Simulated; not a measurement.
# SmBi, r2SCANh: a self-consistent calculation at fixed positions

Program: an electronic-structure code (development build), plane waves with its own PAW datasets. The cell matches entry 9008715 of the Crystallography Open Database, at 0.987 times its volume per atom.

## Input

Lengths are in Å, energies in eV and positions fractional. Keys for the starting density, mixing and convergence are left out.

```yaml
crystal:
  lattice:
    - [0.0, 3.167313, 3.167313]
    - [3.167313, 0.0, 3.167313]
    - [3.167313, 3.167313, 0.0]
  atoms:
    - { symbol: Sm, position: [0.0, 0.0, 0.0], spin: 5.0 }
    - { symbol: Bi, position: [0.5, 0.5, 0.5] }
kpoints:
  mp_grid: { grid: [3, 3, 3], shift: [0, 0, 0] }
magnetization:
  spin_polarized: true
scf:
  occupations: { method: fermi_dirac }
hamiltonian:
  pseudopotentials: { kind: paw }
  xc: r2scanh
basis:
  ecutwfc: 500
```

## Result

The hybrid ran on the mesh above. Its free energy and density were then corrected to a 5×5×5 mesh, by adding the change that an r2SCAN run showed between the two meshes.

- Free energy: -20669.1894 eV per cell, -10334.5947 eV per atom (its zero depends on the PAW datasets)
- Valence electrons: 31
- Spin: collinear
- Total spin moment of the cell: about 5.3 μB

Electrons near each atom are the smooth valence density's integral over a sphere (radii in Å: Sm 1.40, Bi 1.40). The spheres may overlap, only waves up to 11 Å⁻¹ are summed, and the values aren't ionic charges. The spin moments are the program's own, from other spheres that don't overlap.

| Atom | Electrons | Spin moment, μB |
|---|---|---|
| Sm 1 | 13.67 | 5.47 |
| Bi 2 | 13.12 | -0.18 |

Long-wave Fourier components of the smooth valence density, as its integral over the cell times exp(-iG·r), in electrons:

| h k l | d, Å | Re | Im |
|---|---|---|---|
| 0 0 1 | 3.657 | 0.60 | 0.00 |
| 0 1 0 | 3.657 | 0.59 | 0.00 |
| 1 0 0 | 3.657 | 0.59 | 0.00 |
| 1 1 1 | 3.657 | 0.59 | 0.00 |
| 0 1 1 | 3.167 | 17.5 | 0.00 |
| 1 0 1 | 3.167 | 17.5 | 0.00 |
| 1 1 0 | 3.167 | 17.5 | 0.00 |
| 0 1 -1 | 2.240 | 11.4 | 0.00 |
| 1 0 -1 | 2.240 | 11.4 | 0.00 |
| 1 1 2 | 2.240 | 11.4 | 0.00 |
| 1 2 1 | 2.240 | 11.4 | 0.00 |
| 1 -1 0 | 2.240 | 11.4 | 0.00 |
| 2 1 1 | 2.240 | 11.4 | 0.00 |
| 0 1 2 | 1.910 | 0.88 | 0.00 |

This state isn't known to be the ground state. A hybrid can settle in a wrong state on a partly filled d or f shell, so these values are doubtful.
